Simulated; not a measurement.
# LaTe2, r2SCAN: a self-consistent calculation at fixed positions

Program: an electronic-structure code (development build), plane waves with its own PAW datasets. The cell is a known structure type with other elements put in, then strained and with its atoms displaced. It was generated, and needn't be a real material.

## Input

Lengths are in Å, energies in eV and positions fractional. Keys for the starting density, mixing and convergence are left out.

```yaml
crystal:
  lattice:
    - [4.523533, 0.07151, 0.017035]
    - [-2.199837, 3.888928, 0.022906]
    - [0.026707, 0.056886, 7.088444]
  atoms:
    - { symbol: La, position: [0.012967, 0.03437, 0.972224] }
    - { symbol: Te, position: [0.283417, 0.597032, 0.245223] }
    - { symbol: Te, position: [0.740462, 0.39702, 0.726758] }
kpoints:
  mp_grid: { grid: [5, 5, 3], shift: [0.0, 0.0, 0.5] }
magnetization:
  spin_polarized: false
scf:
  occupations: { method: gaussian, width: 0.2721 }
  lower_state_search: "off"
hamiltonian:
  pseudopotentials: { kind: paw }
  xc: r2scan
basis:
  ecutwfc: 500
```

## Result

- Free energy: -20257.6356 eV per cell, -6752.5452 eV per atom (its zero depends on the PAW datasets)
- Energy extrapolated to zero smearing: -20257.5653 eV per cell
- Valence electrons: 43
- k-points at the start of the run: 38
- Spin: not polarised

Electrons near each atom are the smooth valence density's integral over a sphere (radii in Å: La 1.40, Te 1.40). The spheres may overlap, only waves up to 11 Å⁻¹ are summed, and the values aren't ionic charges.

| Atom | Electrons |
|---|---|
| La 1 | 8.19 |
| Te 2 | 14.09 |
| Te 3 | 14.16 |

Long-wave Fourier components of the smooth valence density, as the integral over the cell of the density times exp(-iG·r), in electrons:

| h k l | d, Å | Re | Im |
|---|---|---|---|
| 0 0 1 | 7.088 | 6.96 | 1.38 |
| 1 0 0 | 3.972 | 2.70 | -0.22 |
| 0 1 0 | 3.923 | -13.0 | -1.60 |
| 1 -1 0 | 3.865 | -5.15 | 1.76 |
| 0 0 2 | 3.544 | -16.2 | -1.98 |
| 1 0 1 | 3.486 | -15.9 | 0.19 |
| 0 1 1 | 3.455 | 18.0 | 1.17 |
| 1 0 -1 | 3.444 | 25.5 | -4.65 |
| 0 1 -1 | 3.409 | -6.86 | -1.06 |
| 1 -1 -1 | 3.396 | -12.7 | 3.05 |
| 1 -1 1 | 3.391 | 23.3 | 1.33 |
| 1 0 2 | 2.663 | 7.06 | 1.24 |
| 0 1 2 | 2.651 | 15.3 | 2.89 |
| 1 0 -2 | 2.626 | 3.35 | -1.48 |

This state isn't known to be the ground state.
